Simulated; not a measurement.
# KAs4O6Br, PBE: a self-consistent calculation at fixed positions

Program: an electronic-structure code (development build), plane waves with its own PAW datasets. The cell is a slab in vacuum. It was generated, and needn't be a real material.

## Input

Lengths are in Å, energies in eV and positions fractional. Keys for the starting density, mixing and convergence are left out.

```yaml
crystal:
  lattice:
    - [9.073942, 0.0, 0.0]
    - [0.002177, -5.329619, 0.0]
    - [0.0, 0.0, 20.60895343]
  atoms:
    - { symbol: K, position: [0.500486, 0.913585, 0.42358048] }
    - { symbol: As, position: [0.212476, 0.398722, 0.49800713] }
    - { symbol: As, position: [0.203413, 0.909937, 0.57641953] }
    - { symbol: As, position: [0.795869, 0.421567, 0.5024194] }
    - { symbol: As, position: [0.785877, 0.912399, 0.57587926] }
    - { symbol: O, position: [0.328897, 0.658813, 0.54184673] }
    - { symbol: O, position: [0.321464, 0.166566, 0.54086784] }
    - { symbol: O, position: [0.315178, 0.426737, 0.42637558] }
    - { symbol: O, position: [0.684433, 0.434635, 0.42717176] }
    - { symbol: O, position: [0.678252, 0.153509, 0.54059498] }
    - { symbol: O, position: [0.673551, 0.659959, 0.53857609] }
    - { symbol: Br, position: [0.996664, 0.919245, 0.42621586] }
kpoints:
  mp_grid: { grid: [2, 4, 1], shift: [0.5, 0.0, 0.0] }
magnetization:
  spin_polarized: false
scf:
  occupations: { method: fermi_dirac }
hamiltonian:
  pseudopotentials: { kind: paw }
  xc: pbe
basis:
  ecutwfc: 420
efield:
  axis: 3
  dipole_correction: true
```

## Result

- Free energy: -27144.9301 eV per cell, -2262.0775 eV per atom (its zero depends on the PAW datasets)
- Energy extrapolated to zero smearing: -27144.8644 eV per cell
- Valence electrons: 112
- k-points at the start of the run: 4
- Spin: not polarised

Electrons near each atom are the smooth valence density's integral over a sphere (radii in Å: K 1.40, As 1.40, O 0.95, Br 1.40). The spheres may overlap, only waves up to 11 Å⁻¹ are summed, and the values aren't ionic charges.

| Atom | Electrons |
|---|---|
| K 1 | 7.77 |
| As 2 | 14.88 |
| As 3 | 14.10 |
| As 4 | 14.56 |
| As 5 | 14.46 |
| O 6 | 5.57 |
| O 7 | 5.67 |
| O 8 | 5.57 |
| O 9 | 5.48 |
| O 10 | 5.67 |
| O 11 | 5.66 |
| Br 12 | 5.88 |

Long-wave Fourier components of the smooth valence density, as its integral over the cell times exp(-iG·r), in electrons:

| h k l | d, Å | Re | Im |
|---|---|---|---|
| 0 0 1 | 20.609 | -104 | 7.06 |
| 0 0 2 | 10.305 | 81.6 | -13.2 |
| 1 0 0 | 9.074 | -2.59 | 0.20 |
| 1 0 1 | 8.305 | 2.12 | 3.27 |
| 1 0 -1 | 8.305 | 2.68 | -3.71 |
| 0 0 3 | 6.870 | -51.5 | 17.7 |
| 1 0 2 | 6.810 | -1.17 | -5.44 |
| 1 0 -2 | 6.810 | -2.32 | 5.97 |
| 1 0 3 | 5.477 | -0.37 | 5.49 |
| 1 0 -3 | 5.477 | 1.39 | -6.11 |
| 0 1 0 | 5.330 | 0.46 | 1.32 |
| 0 1 1 | 5.160 | -3.37 | 9.93 |
| 0 1 -1 | 5.160 | 7.51 | -9.17 |
| 0 0 4 | 5.152 | 21.3 | -20.2 |

This state isn't known to be the ground state.
